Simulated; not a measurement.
# CdBiPd4, PBE: a self-consistent calculation at fixed positions

Program: an electronic-structure code (development build), plane waves with its own PAW datasets. The cell is a crystal's, with a point defect. It was generated, and needn't be a real material.

## Input

Lengths are in Å, energies in eV and positions fractional. Keys for the starting density, mixing and convergence are left out.

```yaml
crystal:
  lattice:
    - [0.005781, 3.726065, 3.72381]
    - [3.671774, 0.024615, 3.704976]
    - [3.671049, 3.706505, 0.02534]
  atoms:
    - { symbol: Cd, position: [0.019492, 0.033534, 0.950135] }
    - { symbol: Bi, position: [0.240081, 0.250275, 0.265511] }
    - { symbol: Pd, position: [0.680836, 0.613712, 0.605998] }
    - { symbol: Pd, position: [0.107179, 0.594299, 0.669335] }
    - { symbol: Pd, position: [0.661569, 0.657524, 0.102202] }
    - { symbol: Pd, position: [0.617581, 0.112823, 0.583931] }
kpoints:
  mp_grid: { grid: [4, 4, 4], shift: [0.0, 0.0, 0.0] }
magnetization:
  spin_polarized: false
scf:
  occupations: { method: fermi_dirac }
  lower_state_search: "off"
hamiltonian:
  pseudopotentials: { kind: paw }
  xc: pbe
basis:
  ecutwfc: 420
```

## Result

- Free energy: -48541.2668 eV per cell, -8090.2111 eV per atom (its zero depends on the PAW datasets)
- Energy extrapolated to zero smearing: -48541.2140 eV per cell
- Valence electrons: 107
- k-points at the start of the run: 36
- Spin: not polarised

Electrons near each atom are the smooth valence density's integral over a sphere (radii in Å: Cd 1.40, Bi 1.40, Pd 1.40). The spheres may overlap, only waves up to 11 Å⁻¹ are summed, and the values aren't ionic charges.

| Atom | Electrons |
|---|---|
| Cd 1 | 18.82 |
| Bi 2 | 12.83 |
| Pd 3 | 17.65 |
| Pd 4 | 17.71 |
| Pd 5 | 17.62 |
| Pd 6 | 17.57 |

Long-wave Fourier components of the smooth valence density, as its integral over the cell times exp(-iG·r), in electrons:

| h k l | d, Å | Re | Im |
|---|---|---|---|
| 1 1 1 | 4.284 | -0.01 | -11.9 |
| 1 0 0 | 4.275 | 3.65 | 13.5 |
| 0 1 0 | 4.246 | -3.98 | 6.17 |
| 0 0 1 | 4.245 | -4.84 | 14.5 |
| 1 0 1 | 3.704 | 9.71 | 3.96 |
| 1 1 0 | 3.701 | -10.2 | -4.50 |
| 0 1 1 | 3.668 | 3.44 | 2.02 |
| 2 1 1 | 2.634 | 17.9 | 1.24 |
| 1 1 2 | 2.608 | 15.9 | 8.14 |
| 1 2 1 | 2.608 | 18.0 | -9.31 |
| 1 -1 0 | 2.605 | 17.8 | -1.86 |
| 1 0 -1 | 2.603 | 17.6 | -11.0 |
| 0 1 -1 | 2.603 | 16.6 | 4.10 |
| 2 1 2 | 2.240 | 13.3 | -25.5 |

This state isn't known to be the ground state.
